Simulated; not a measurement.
# Th4Mg8, PBE: a self-consistent calculation at fixed positions

Program: an electronic-structure code (development build), plane waves with its own PAW datasets. The cell is strained, with displaced atoms. It was generated, and needn't be a real material.

## Input

Lengths are in Å, energies in eV and positions fractional. Keys for the starting density, mixing and convergence are left out.

```yaml
crystal:
  lattice:
    - [-4.238275, 0.016315, 4.271376]
    - [4.302885, -0.012299, 4.335986]
    - [-0.028614, 8.534249, 0.004016]
  atoms:
    - { symbol: Th, position: [0.989543, 0.959804, 0.009969] }
    - { symbol: Th, position: [0.552914, 0.501617, 0.495379] }
    - { symbol: Th, position: [0.973068, 0.473974, 0.264849] }
    - { symbol: Th, position: [0.477545, 0.994338, 0.734921] }
    - { symbol: Mg, position: [0.990336, 0.249307, 0.644934] }
    - { symbol: Mg, position: [0.468668, 0.750357, 0.118449] }
    - { symbol: Mg, position: [0.256315, 0.492582, 0.858881] }
    - { symbol: Mg, position: [0.768641, 0.997849, 0.384912] }
    - { symbol: Mg, position: [0.233974, 0.990408, 0.377372] }
    - { symbol: Mg, position: [0.777043, 0.513952, 0.873722] }
    - { symbol: Mg, position: [0.967879, 0.781208, 0.628779] }
    - { symbol: Mg, position: [0.454725, 0.266389, 0.125193] }
kpoints:
  mp_grid: { grid: [3, 3, 2], shift: [0.5, 0.0, 0.5] }
magnetization:
  spin_polarized: false
scf:
  occupations: { method: fermi_dirac }
  lower_state_search: "off"
hamiltonian:
  pseudopotentials: { kind: paw }
  xc: pbe
basis:
  ecutwfc: 420
```

## Result

- Free energy: -68324.1422 eV per cell, -5693.6785 eV per atom (its zero depends on the PAW datasets)
- Energy extrapolated to zero smearing: -68323.9373 eV per cell
- Valence electrons: 128
- k-points at the start of the run: 9
- Spin: not polarised

Electrons near each atom are the smooth valence density's integral over a sphere (radii in Å: Th 1.40, Mg 1.40). The spheres may overlap, only waves up to 11 Å⁻¹ are summed, and the values aren't ionic charges.

| Atom | Electrons |
|---|---|
| Th 1 | 8.48 |
| Th 2 | 8.54 |
| Th 3 | 8.53 |
| Th 4 | 8.48 |
| Mg 5 | 9.04 |
| Mg 6 | 8.98 |
| Mg 7 | 8.99 |
| Mg 8 | 9.05 |
| Mg 9 | 9.00 |
| Mg 10 | 9.01 |
| Mg 11 | 9.08 |
| Mg 12 | 8.95 |

Long-wave Fourier components of the smooth valence density, as its integral over the cell times exp(-iG·r), in electrons:

| h k l | d, Å | Re | Im |
|---|---|---|---|
| 0 0 1 | 8.534 | -1.93 | 1.49 |
| 0 1 0 | 6.108 | 0.74 | 2.12 |
| 1 0 0 | 6.017 | 3.90 | 1.69 |
| 0 1 -1 | 4.977 | -9.96 | 9.09 |
| 0 1 1 | 4.958 | -11.5 | -6.12 |
| 1 0 1 | 4.930 | -10.5 | 2.35 |
| 1 0 -1 | 4.905 | -7.15 | -14.9 |
| 1 1 0 | 4.303 | 0.35 | -3.22 |
| 1 -1 0 | 4.270 | 5.22 | -3.13 |
| 0 0 2 | 4.267 | -2.13 | -0.35 |
| 1 1 1 | 3.844 | -3.06 | -0.75 |
| 1 1 -1 | 3.841 | -1.08 | 5.84 |
| 1 -1 1 | 3.829 | -1.93 | 0.29 |
| 1 -1 -1 | 3.809 | 0.61 | 1.28 |

This state isn't known to be the ground state.
